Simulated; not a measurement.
# In4Fe4O12N, a composed functional +U: a self-consistent calculation at fixed positions

Program: an electronic-structure code (development build), plane waves with its own PAW datasets. The cell is a crystal's, with a point defect. It was generated, and needn't be a real material.

## Input

Lengths are in Å, energies in eV and positions fractional. Keys for the starting density, mixing and convergence are left out.

```yaml
crystal:
  lattice:
    - [5.101258, 2.96207, -0.016567]
    - [-1.705106, 2.970187, -0.012159]
    - [-0.008067, -0.056035, 12.425991]
  atoms:
    - { symbol: In, position: [0.000179, 0.984449, 0.001361], spin: 0.0 }
    - { symbol: In, position: [0.498013, 0.494277, 0.998296], spin: 0.0 }
    - { symbol: In, position: [0.995838, 0.009458, 0.498748], spin: 0.0 }
    - { symbol: In, position: [0.499022, 0.489495, 0.498039], spin: 0.0 }
    - { symbol: Fe, position: [0.333808, 0.999433, 0.25073], spin: 4.0 }
    - { symbol: Fe, position: [0.829704, 0.495603, 0.252846], spin: 4.0 }
    - { symbol: Fe, position: [0.172212, 0.4952, 0.750088], spin: 4.0 }
    - { symbol: Fe, position: [0.666968, 0.997126, 0.750656], spin: 4.0 }
    - { symbol: O, position: [0.330046, 0.990745, 0.08168], spin: 0.0 }
    - { symbol: O, position: [0.840121, 0.509808, 0.085668], spin: 0.0 }
    - { symbol: O, position: [0.175829, 0.487463, 0.57973], spin: 0.0 }
    - { symbol: O, position: [0.668106, 0.013657, 0.58259], spin: 0.0 }
    - { symbol: O, position: [0.32844, 0.004655, 0.415794], spin: 0.0 }
    - { symbol: O, position: [0.833065, 0.507478, 0.409163], spin: 0.0 }
    - { symbol: O, position: [0.161521, 0.486087, 0.915186], spin: 0.0 }
    - { symbol: O, position: [0.66724, 0.99697, 0.91541], spin: 0.0 }
    - { symbol: O, position: [0.993787, 0.007674, 0.24798], spin: 0.0 }
    - { symbol: O, position: [0.49834, 0.505839, 0.249994], spin: 0.0 }
    - { symbol: O, position: [0.991306, 0.983451, 0.747217], spin: 0.0 }
    - { symbol: O, position: [0.494062, 0.506062, 0.749705], spin: 0.0 }
    - { symbol: "N", position: [0.141075, 0.461214, 0.37624], spin: 0.0 }
kpoints:
  mp_grid: { grid: [3, 5, 2], shift: [0.5, 0.5, 0.5] }
magnetization:
  spin_polarized: true
scf:
  occupations: { method: fermi_dirac, width: 0.0104 }
hamiltonian:
  pseudopotentials: { kind: paw }
  xc: { exchange: slater, correlation: pbe }
  hubbard:
    projectors: all-electron-ortho-atomic
    sites: [{ species: Fe, l: d, u_eff: 1.03 }]
basis:
  ecutwfc: 420
```

## Result

- Free energy: -46099.0769 eV per cell, -2195.1941 eV per atom (its zero depends on the PAW datasets)
- Energy extrapolated to zero smearing: -46099.0760 eV per cell
- Valence electrons: 193
- k-points at the start of the run: 15
- Spin: collinear
- Total spin moment of the cell: about -1.0 μB

Electrons near each atom are the smooth valence density's integral over a sphere (radii in Å: In 1.40, Fe 1.40, O 0.95, N 1.02). The spheres may overlap, only waves up to 11 Å⁻¹ are summed, and the values aren't ionic charges. The spin moments are the program's own, from other spheres that don't overlap.

| Atom | Electrons | Spin moment, μB |
|---|---|---|
| In 1 | 11.57 | 0.00 |
| In 2 | 11.50 | 0.00 |
| In 3 | 11.59 | 0.00 |
| In 4 | 11.58 | -0.01 |
| Fe 5 | 15.71 | -3.51 |
| Fe 6 | 15.96 | 3.44 |
| Fe 7 | 15.68 | 3.50 |
| Fe 8 | 15.74 | -3.51 |
| O 9 | 5.57 | -0.06 |
| O 10 | 5.56 | 0.05 |
| O 11 | 5.57 | 0.05 |
| O 12 | 5.56 | -0.06 |
| O 13 | 5.56 | -0.20 |
| O 14 | 5.58 | 0.05 |
| O 15 | 5.57 | 0.09 |
| O 16 | 5.57 | -0.09 |
| O 17 | 5.58 | 0.06 |
| O 18 | 5.60 | -0.10 |
| O 19 | 5.58 | 0.07 |
| O 20 | 5.61 | -0.06 |
| N 21 | 4.40 | -0.55 |

Long-wave Fourier components of the smooth valence density, as its integral over the cell times exp(-iG·r), in electrons:

| h k l | d, Å | Re | Im |
|---|---|---|---|
| 0 0 1 | 12.426 | -3.71 | -3.99 |
| 0 0 2 | 6.213 | -13.7 | 5.83 |
| 1 0 0 | 5.899 | 2.48 | -3.51 |
| 1 0 -1 | 5.340 | 0.26 | 4.77 |
| 1 0 1 | 5.317 | -3.41 | -0.44 |
| 1 0 -2 | 4.290 | -1.89 | -3.16 |
| 1 0 2 | 4.266 | 3.15 | 1.18 |
| 0 0 3 | 4.142 | 3.57 | -3.12 |
| 0 1 0 | 3.425 | -3.51 | -1.63 |
| 1 0 -3 | 3.399 | 4.43 | 0.87 |
| 1 0 3 | 3.381 | -0.73 | -3.68 |
| 0 1 -1 | 3.308 | 3.13 | 0.34 |
| 0 1 1 | 3.296 | 1.99 | 5.48 |
| 0 0 4 | 3.106 | 72.3 | -0.88 |

This state isn't known to be the ground state.
